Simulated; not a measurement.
# Pb2Sc2S6, PBEsol: a self-consistent calculation at fixed positions

Program: an electronic-structure code (development build), plane waves with its own PAW datasets. The cell is a known structure type with other elements put in, at an estimated volume. It was generated, and needn't be a real material.

## Input

Lengths are in Å, energies in eV and positions fractional. Keys for the starting density, mixing and convergence are left out.

```yaml
crystal:
  lattice:
    - [3.864751, 0.0, 0.0]
    - [1.932375, -6.240284, 0.0]
    - [0.0, 0.0, -9.46091]
  atoms:
    - { symbol: Pb, position: [0.7484, 0.5032, 0.75] }
    - { symbol: Pb, position: [0.2516, 0.4968, 0.25] }
    - { symbol: Sc, position: [0.0, 0.0, 0.0] }
    - { symbol: Sc, position: [0.0, 0.0, 0.5] }
    - { symbol: S, position: [0.35889, 0.28222, 0.9397] }
    - { symbol: S, position: [0.64111, 0.71778, 0.4397] }
    - { symbol: S, position: [0.64111, 0.71778, 0.0603] }
    - { symbol: S, position: [0.35889, 0.28222, 0.5603] }
    - { symbol: S, position: [0.08026, 0.83948, 0.75] }
    - { symbol: S, position: [0.91974, 0.16052, 0.25] }
kpoints:
  mp_grid: { grid: [5, 3, 2], shift: [0.0, 0.5, 0.5] }
magnetization:
  spin_polarized: false
scf:
  occupations: { method: cold, width: 0.0269 }
  lower_state_search: "off"
hamiltonian:
  pseudopotentials: { kind: paw }
  xc: pbesol
basis:
  ecutwfc: 420
```

## Result

- Free energy: -33051.7595 eV per cell, -3305.1759 eV per atom (its zero depends on the PAW datasets)
- Energy extrapolated to zero smearing: -33051.7597 eV per cell
- Valence electrons: 86
- k-points at the start of the run: 8
- Spin: not polarised

Electrons near each atom are the smooth valence density's integral over a sphere (radii in Å: Pb 1.40, Sc 1.40, S 1.32). The spheres may overlap, only waves up to 11 Å⁻¹ are summed, and the values aren't ionic charges.

| Atom | Electrons |
|---|---|
| Pb 1 | 11.83 |
| Pb 2 | 11.83 |
| Sc 3 | 9.47 |
| Sc 4 | 9.47 |
| S 5 | 5.20 |
| S 6 | 5.20 |
| S 7 | 5.20 |
| S 8 | 5.20 |
| S 9 | 5.25 |
| S 10 | 5.25 |

Long-wave Fourier components of the smooth valence density, as its integral over the cell times exp(-iG·r), in electrons:

| h k l | d, Å | Re | Im |
|---|---|---|---|
| 0 1 0 | 6.240 | -3.49 | 0.00 |
| 0 1 1 | 5.209 | -1.55 | 0.00 |
| 0 1 -1 | 5.209 | 1.55 | 0.00 |
| 0 0 2 | 4.731 | -0.15 | 0.00 |
| 0 1 2 | 3.770 | 26.9 | 0.00 |
| 0 1 -2 | 3.770 | 26.9 | 0.00 |
| 1 0 0 | 3.692 | 11.5 | 0.00 |
| 1 1 0 | 3.692 | 11.5 | 0.00 |
| 1 0 1 | 3.439 | -10.0 | 0.00 |
| 1 0 -1 | 3.439 | 10.0 | 0.00 |
| 1 1 1 | 3.439 | 10.0 | 0.00 |
| 1 1 -1 | 3.439 | -10.0 | 0.00 |
| 0 2 0 | 3.120 | 15.6 | 0.00 |
| 0 2 1 | 2.963 | -5.50 | 0.00 |

This state isn't known to be the ground state.
